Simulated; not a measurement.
# Pb2V2O8, r2SCAN: a self-consistent calculation at fixed positions

Program: an electronic-structure code (development build), plane waves with its own PAW datasets. The cell is a known structure type with other elements put in, at an estimated volume. It was generated, and needn't be a real material.

## Input

Lengths are in Å, energies in eV and positions fractional. Keys for the starting density, mixing and convergence are left out.

```yaml
crystal:
  lattice:
    - [0.0, 5.3251, 0.0]
    - [5.3251, 0.0, 0.0]
    - [2.66255, 2.66255, -5.892041]
  atoms:
    - { symbol: Pb, position: [0.5, 0.5, 0.0] }
    - { symbol: Pb, position: [0.25, 0.75, 0.5] }
    - { symbol: V, position: [0.0, 0.0, 0.0] }
    - { symbol: V, position: [0.75, 0.25, 0.5] }
    - { symbol: O, position: [0.1843, 0.3343, 0.8588] }
    - { symbol: O, position: [0.0843, 0.2069, 0.3588] }
    - { symbol: O, position: [0.9569, 0.8069, 0.8588] }
    - { symbol: O, position: [0.5569, 0.4343, 0.3588] }
    - { symbol: O, position: [0.5657, 0.9157, 0.6412] }
    - { symbol: O, position: [0.6657, 0.0431, 0.1412] }
    - { symbol: O, position: [0.7931, 0.4431, 0.6412] }
    - { symbol: O, position: [0.1931, 0.8157, 0.1412] }
kpoints:
  mp_grid: { grid: [4, 4, 3], shift: [0.0, 0.0, 0.5] }
magnetization:
  spin_polarized: false
scf:
  occupations: { method: fermi_dirac }
  lower_state_search: "off"
hamiltonian:
  pseudopotentials: { kind: paw }
  xc: r2scan
basis:
  ecutwfc: 500
```

## Result

- Free energy: -34225.8059 eV per cell, -2852.1505 eV per atom (its zero depends on the PAW datasets)
- Energy extrapolated to zero smearing: -34225.7437 eV per cell
- Valence electrons: 102
- k-points at the start of the run: 26
- Spin: not polarised

Electrons near each atom are the smooth valence density's integral over a sphere (radii in Å: Pb 1.40, V 1.40, O 0.95). The spheres may overlap, only waves up to 11 Å⁻¹ are summed, and the values aren't ionic charges.

| Atom | Electrons |
|---|---|
| Pb 1 | 11.66 |
| Pb 2 | 11.66 |
| V 3 | 14.34 |
| V 4 | 14.34 |
| O 5 | 5.66 |
| O 6 | 5.66 |
| O 7 | 5.66 |
| O 8 | 5.66 |
| O 9 | 5.66 |
| O 10 | 5.66 |
| O 11 | 5.66 |
| O 12 | 5.66 |

Long-wave Fourier components of the smooth valence density, as its integral over the cell times exp(-iG·r), in electrons:

| h k l | d, Å | Re | Im |
|---|---|---|---|
| 0 1 0 | 4.853 | 2.63 | -2.63 |
| 0 1 1 | 4.853 | 2.63 | 2.63 |
| 1 0 0 | 4.853 | 2.63 | 2.63 |
| 1 0 1 | 4.853 | 2.63 | -2.63 |
| 1 1 0 | 3.173 | 30.9 | 0.00 |
| 1 1 2 | 3.173 | 30.9 | 0.00 |
| 1 -1 1 | 3.173 | 30.9 | 0.00 |
| 1 -1 -1 | 3.173 | 30.9 | 0.00 |
| 0 1 2 | 3.161 | 9.67 | -9.67 |
| 0 1 -1 | 3.161 | 9.67 | 9.67 |
| 1 0 2 | 3.161 | 9.67 | 9.67 |
| 1 0 -1 | 3.161 | 9.67 | -9.67 |
| 0 0 2 | 2.946 | 23.6 | 0.00 |
| 0 2 1 | 2.663 | 14.1 | 0.00 |

This state isn't known to be the ground state.
